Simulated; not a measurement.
# GdS2Rb, r2SCAN with spin-orbit coupling: a self-consistent calculation at fixed positions

Program: an electronic-structure code (development build), plane waves with its own PAW datasets. The cell is a known structure type with other elements put in, at an estimated volume. It was generated, and needn't be a real material.

## Input

Lengths are in Å, energies in eV and positions fractional. Keys for the starting density, mixing and convergence are left out.

```yaml
crystal:
  lattice:
    - [3.854705, 0.0, 0.0]
    - [-1.927352, 3.338274, 0.0]
    - [-1.927352, 1.112758, 7.090864]
  atoms:
    - { symbol: Gd, position: [0.5, 0.5, 0.5], spin: 7, spin_axis: [-0.25933, 0.14973, 0.95411] }
    - { symbol: S, position: [0.22, 0.78, 0.66] }
    - { symbol: S, position: [0.78, 0.22, 0.34] }
    - { symbol: Rb, position: [0.0, 0.0, 0.0] }
kpoints:
  mp_grid: { grid: [6, 6, 3], shift: [0.0, 0.0, 0.5] }
magnetization:
  noncollinear: true
  spin_orbit: true
scf:
  occupations: { method: methfessel_paxton, width: 0.021 }
hamiltonian:
  pseudopotentials: { kind: paw_fr }
  xc: r2scan
basis:
  ecutwfc: 500
```

## Result

- Free energy: -14418.5936 eV per cell, -3604.6484 eV per atom (its zero depends on the PAW datasets)
- Energy extrapolated to zero smearing: -14418.5936 eV per cell
- Valence electrons: 39
- k-points at the start of the run: 56
- Spin: spinor wavefunctions
- Total spin moment of the cell: about (-1.8, 1.0, 6.7) μB

Electrons near each atom are the smooth valence density's integral over a sphere (radii in Å: Gd 1.40, S 1.32, Rb 1.40). The spheres may overlap, only waves up to 11 Å⁻¹ are summed, and the values aren't ionic charges. The spin moments are the program's own, under a smooth weight round each atom that overlaps its neighbours', so an atom can show some of a neighbour's spin and they needn't add up to the total.

| Atom | Electrons | Spin moment (x, y, z), μB |
|---|---|---|
| Gd 1 | 16.18 | -1.72, 0.99, 6.33 |
| S 2 | 5.69 | -0.01, 0.01, 0.04 |
| S 3 | 5.69 | -0.01, 0.01, 0.04 |
| Rb 4 | 7.51 | 0.00, 0.00, 0.00 |

Long-wave Fourier components of the smooth valence density, as its integral over the cell times exp(-iG·r), in electrons:

| h k l | d, Å | Re | Im |
|---|---|---|---|
| 0 0 1 | 7.091 | -14.1 | 0.00 |
| 0 0 2 | 3.545 | 13.8 | 0.00 |
| 0 1 0 | 3.298 | -5.35 | 0.00 |
| 1 0 0 | 3.298 | -5.35 | 0.00 |
| 1 -1 -1 | 3.298 | -5.35 | 0.00 |
| 0 1 1 | 3.185 | 9.85 | 0.00 |
| 1 0 -1 | 3.185 | 9.85 | 0.00 |
| 1 -1 0 | 3.185 | 9.85 | 0.00 |
| 0 1 -1 | 2.827 | 17.4 | 0.00 |
| 1 0 1 | 2.827 | 17.4 | 0.00 |
| 1 -1 -2 | 2.827 | 17.4 | 0.00 |
| 0 1 2 | 2.626 | -2.44 | 0.00 |
| 1 0 -2 | 2.626 | -2.44 | 0.00 |
| 1 -1 1 | 2.626 | -2.44 | 0.00 |

This state isn't known to be the ground state.
